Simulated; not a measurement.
# PdLu, r2SCAN: a self-consistent calculation at fixed positions

Program: an electronic-structure code (development build), plane waves with its own PAW datasets. The cell matches entry 1523057 of the Crystallography Open Database, at 0.979 times its volume per atom.

## Input

Lengths are in Å, energies in eV and positions fractional. Keys for the starting density, mixing and convergence are left out.

```yaml
crystal:
  lattice:
    - [3.39727238, 0.0, 0.0]
    - [0.0, 3.39727238, 0.0]
    - [0.0, 0.0, 3.39727238]
  atoms:
    - { symbol: Pd, position: [0.5, 0.5, 0.5] }
    - { symbol: Lu, position: [0.0, 0.0, 0.0] }
kpoints:
  mp_grid: { grid: [5, 5, 5], shift: [0.5, 0.5, 0.5] }
magnetization:
  spin_polarized: false
scf:
  occupations: { method: fermi_dirac }
  lower_state_search: "off"
hamiltonian:
  pseudopotentials: { kind: paw }
  xc: r2scan
basis:
  ecutwfc: 500
```

## Result

- Free energy: -21731.5129 eV per cell, -10865.7564 eV per atom (its zero depends on the PAW datasets)
- Energy extrapolated to zero smearing: -21731.5107 eV per cell
- Valence electrons: 43
- k-points at the start of the run: 10
- Spin: not polarised

Electrons near each atom are the smooth valence density's integral over a sphere (radii in Å: Pd 1.40, Lu 1.40). The spheres may overlap, only waves up to 11 Å⁻¹ are summed, and the values aren't ionic charges.

| Atom | Electrons |
|---|---|
| Pd 1 | 17.39 |
| Lu 2 | 22.93 |

Long-wave Fourier components of the smooth valence density, as its integral over the cell times exp(-iG·r), in electrons:

| h k l | d, Å | Re | Im |
|---|---|---|---|
| 0 0 1 | 3.397 | 5.55 | 0.00 |
| 0 1 0 | 3.397 | 5.55 | 0.00 |
| 1 0 0 | 3.397 | 5.55 | 0.00 |
| 0 1 1 | 2.402 | 24.2 | 0.00 |
| 0 1 -1 | 2.402 | 24.2 | 0.00 |
| 1 0 1 | 2.402 | 24.2 | 0.00 |
| 1 0 -1 | 2.402 | 24.2 | 0.00 |
| 1 1 0 | 2.402 | 24.2 | 0.00 |
| 1 -1 0 | 2.402 | 24.2 | 0.00 |
| 1 1 1 | 1.961 | 5.29 | 0.00 |
| 1 1 -1 | 1.961 | 5.29 | 0.00 |
| 1 -1 1 | 1.961 | 5.29 | 0.00 |
| 1 -1 -1 | 1.961 | 5.29 | 0.00 |
| 0 0 2 | 1.699 | 15.9 | 0.00 |

This state isn't known to be the ground state.
